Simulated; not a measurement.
# Si2Pt2Th, r2SCAN: a self-consistent calculation at fixed positions

Program: an electronic-structure code (development build), plane waves with its own PAW datasets. The cell is strained, with displaced atoms. It was generated, and needn't be a real material.

## Input

Lengths are in Å, energies in eV and positions fractional. Keys for the starting density, mixing and convergence are left out.

```yaml
crystal:
  lattice:
    - [0.019823, 4.130092, 0.05161]
    - [4.325418, 0.019823, 0.086752]
    - [2.072879, 2.015621, -4.977703]
  atoms:
    - { symbol: Si, position: [0.353265, 0.357077, 0.256561] }
    - { symbol: Si, position: [0.618884, 0.633695, 0.743475] }
    - { symbol: Pt, position: [0.730094, 0.242799, 0.479833] }
    - { symbol: Pt, position: [0.276317, 0.79795, 0.454829] }
    - { symbol: Th, position: [0.953158, 0.965298, 0.039248] }
kpoints:
  mp_grid: { grid: [5, 5, 4], shift: [0.5, 0.0, 0.0] }
magnetization:
  spin_polarized: false
scf:
  occupations: { method: fermi_dirac }
  lower_state_search: "off"
hamiltonian:
  pseudopotentials: { kind: paw }
  xc: r2scan
basis:
  ecutwfc: 500
```

## Result

- Free energy: -39600.7638 eV per cell, -7920.1528 eV per atom (its zero depends on the PAW datasets)
- Energy extrapolated to zero smearing: -39600.7246 eV per cell
- Valence electrons: 56
- k-points at the start of the run: 51
- Spin: not polarised

Electrons near each atom are the smooth valence density's integral over a sphere (radii in Å: Si 1.40, Pt 1.40, Th 1.40). The spheres may overlap, only waves up to 11 Å⁻¹ are summed, and the values aren't ionic charges.

| Atom | Electrons |
|---|---|
| Si 1 | 4.15 |
| Si 2 | 3.57 |
| Pt 3 | 17.38 |
| Pt 4 | 17.43 |
| Th 5 | 8.55 |

Long-wave Fourier components of the smooth valence density, as its integral over the cell times exp(-iG·r), in electrons:

| h k l | d, Å | Re | Im |
|---|---|---|---|
| 0 0 1 | 5.043 | -21.8 | -8.01 |
| 0 1 0 | 4.031 | 8.03 | 0.69 |
| 0 1 1 | 3.917 | 0.56 | -0.45 |
| 1 0 0 | 3.854 | -0.81 | 1.57 |
| 1 0 1 | 3.789 | 4.76 | 0.35 |
| 1 1 1 | 2.999 | -15.5 | 0.03 |
| 1 -1 0 | 2.973 | -15.8 | -1.96 |
| 0 1 -1 | 2.706 | -0.79 | 3.05 |
| 1 0 -1 | 2.638 | 7.52 | 0.58 |
| 1 1 0 | 2.630 | 20.0 | -1.35 |
| 0 1 2 | 2.604 | 3.71 | -0.64 |
| 1 0 2 | 2.577 | 3.61 | -0.39 |
| 1 -1 1 | 2.572 | 20.0 | 5.26 |
| 1 -1 -1 | 2.550 | 20.6 | -0.98 |

This state isn't known to be the ground state.
